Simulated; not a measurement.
# Li2Fe2O4, r2SCAN: a self-consistent calculation at fixed positions

Program: an electronic-structure code (development build), plane waves with its own PAW datasets. The cell is a known structure type with other elements put in, at an estimated volume. It was generated, and needn't be a real material.

## Input

Lengths are in Å, energies in eV and positions fractional. Keys for the starting density, mixing and convergence are left out.

```yaml
crystal:
  lattice:
    - [0.0, 4.7750326, 0.0]
    - [-1.37843336, 0.79584212, 4.66517386]
    - [1.37843336, 0.79584212, 4.66517386]
  atoms:
    - { symbol: Li, position: [0.0, 0.0, 0.0] }
    - { symbol: Li, position: [0.5, 0.5, 0.5] }
    - { symbol: Fe, position: [0.25, 0.25, 0.25] }
    - { symbol: Fe, position: [0.75, 0.75, 0.75] }
    - { symbol: O, position: [0.38125, 0.85625, 0.85625] }
    - { symbol: O, position: [0.88125, 0.35625, 0.35625] }
    - { symbol: O, position: [0.11875, 0.64375, 0.64375] }
    - { symbol: O, position: [0.61875, 0.14375, 0.14375] }
kpoints:
  mp_grid: { grid: [4, 7, 7], shift: [0.0, 0.5, 0.5] }
magnetization:
  spin_polarized: true
scf:
  occupations: { method: fermi_dirac }
hamiltonian:
  pseudopotentials: { kind: paw }
  xc: r2scan
basis:
  ecutwfc: 500
```

## Result

- Free energy: -11659.7451 eV per cell, -1457.4681 eV per atom (its zero depends on the PAW datasets)
- Energy extrapolated to zero smearing: -11659.7383 eV per cell
- Valence electrons: 62
- k-points at the start of the run: 60
- Spin: collinear
- Total spin moment of the cell: about 2.0 μB

Electrons near each atom are the smooth valence density's integral over a sphere (radii in Å: Li 1.40, Fe 1.40, O 0.95). The spheres may overlap, only waves up to 11 Å⁻¹ are summed, and the values aren't ionic charges. The spin moments are the program's own, from other spheres that don't overlap.

| Atom | Electrons | Spin moment, μB |
|---|---|---|
| Li 1 | 3.54 | 0.00 |
| Li 2 | 3.54 | 0.00 |
| Fe 3 | 17.55 | 0.87 |
| Fe 4 | 17.55 | 0.87 |
| O 5 | 5.87 | 0.02 |
| O 6 | 5.87 | 0.02 |
| O 7 | 5.87 | 0.02 |
| O 8 | 5.87 | 0.02 |

Long-wave Fourier components of the smooth valence density, as its integral over the cell times exp(-iG·r), in electrons:

| h k l | d, Å | Re | Im |
|---|---|---|---|
| 0 1 1 | 4.665 | -27.5 | 0.00 |
| 1 1 0 | 2.353 | -14.9 | 0.00 |
| 1 0 1 | 2.353 | -14.9 | 0.00 |
| 2 0 0 | 2.353 | -14.9 | 0.00 |
| 0 2 2 | 2.333 | 9.45 | 0.00 |
| 2 1 1 | 2.260 | 7.91 | 0.00 |
| 1 -1 0 | 2.260 | 7.90 | 0.00 |
| 1 0 -1 | 2.260 | 7.90 | 0.00 |
| 1 2 1 | 1.972 | 31.0 | 0.00 |
| 1 1 2 | 1.972 | 31.0 | 0.00 |
| 2 -1 -1 | 1.972 | 31.0 | 0.00 |
| 2 2 2 | 1.817 | -8.52 | 0.00 |
| 1 -2 -1 | 1.817 | -8.52 | 0.00 |
| 1 -1 -2 | 1.817 | -8.52 | 0.00 |

This state isn't known to be the ground state.
